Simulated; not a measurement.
# PbVO3, PBE: a self-consistent calculation at fixed positions

Program: an electronic-structure code (development build), plane waves with its own PAW datasets. The cell is strained, with displaced atoms. It was generated, and needn't be a real material.

## Input

Lengths are in Å, energies in eV and positions fractional. Keys for the starting density, mixing and convergence are left out.

```yaml
crystal:
  lattice:
    - [3.850496, 0.051304, 0.026764]
    - [0.051304, 3.814075, -0.006712]
    - [0.032905, -0.008252, 4.739953]
  atoms:
    - { symbol: Pb, position: [0.002333, 0.988665, 0.99685] }
    - { symbol: V, position: [0.480929, 0.505687, 0.575869] }
    - { symbol: O, position: [0.501396, 0.51102, 0.211092] }
    - { symbol: O, position: [0.501947, 0.004209, 0.694332] }
    - { symbol: O, position: [0.999712, 0.505672, 0.683194] }
kpoints:
  mp_grid: { grid: [5, 5, 4], shift: [0.0, 0.0, 0.5] }
magnetization:
  spin_polarized: false
scf:
  occupations: { method: gaussian, width: 0.1136 }
  lower_state_search: "off"
hamiltonian:
  pseudopotentials: { kind: paw }
  xc: pbe
basis:
  ecutwfc: 420
```

## Result

- Free energy: -16522.7710 eV per cell, -3304.5542 eV per atom (its zero depends on the PAW datasets)
- Energy extrapolated to zero smearing: -16522.7556 eV per cell
- Valence electrons: 45
- k-points at the start of the run: 50
- Spin: not polarised

Electrons near each atom are the smooth valence density's integral over a sphere (radii in Å: Pb 1.40, V 1.40, O 0.95). The spheres may overlap, only waves up to 11 Å⁻¹ are summed, and the values aren't ionic charges.

| Atom | Electrons |
|---|---|
| Pb 1 | 11.90 |
| V 2 | 13.21 |
| O 3 | 5.63 |
| O 4 | 5.69 |
| O 5 | 5.69 |

Long-wave Fourier components of the smooth valence density, as the integral over the cell of the density times exp(-iG·r), in electrons:

| h k l | d, Å | Re | Im |
|---|---|---|---|
| 0 0 1 | 4.740 | -1.63 | 9.71 |
| 1 0 0 | 3.849 | -5.25 | -1.16 |
| 0 1 0 | 3.813 | -5.32 | 1.37 |
| 1 0 1 | 3.009 | 13.8 | 1.38 |
| 0 1 -1 | 2.976 | 13.8 | -0.52 |
| 1 0 -1 | 2.968 | 12.8 | 0.14 |
| 0 1 1 | 2.966 | 14.0 | 1.12 |
| 1 1 0 | 2.746 | 10.1 | 1.02 |
| 1 -1 0 | 2.673 | 9.79 | 0.66 |
| 1 1 1 | 2.384 | 2.48 | -7.70 |
| 0 0 2 | 2.370 | 1.00 | -12.3 |
| 1 1 -1 | 2.369 | 4.05 | 6.91 |
| 1 -1 1 | 2.341 | 3.13 | -8.50 |
| 1 -1 -1 | 2.316 | 3.24 | 5.87 |

This state isn't known to be the ground state.
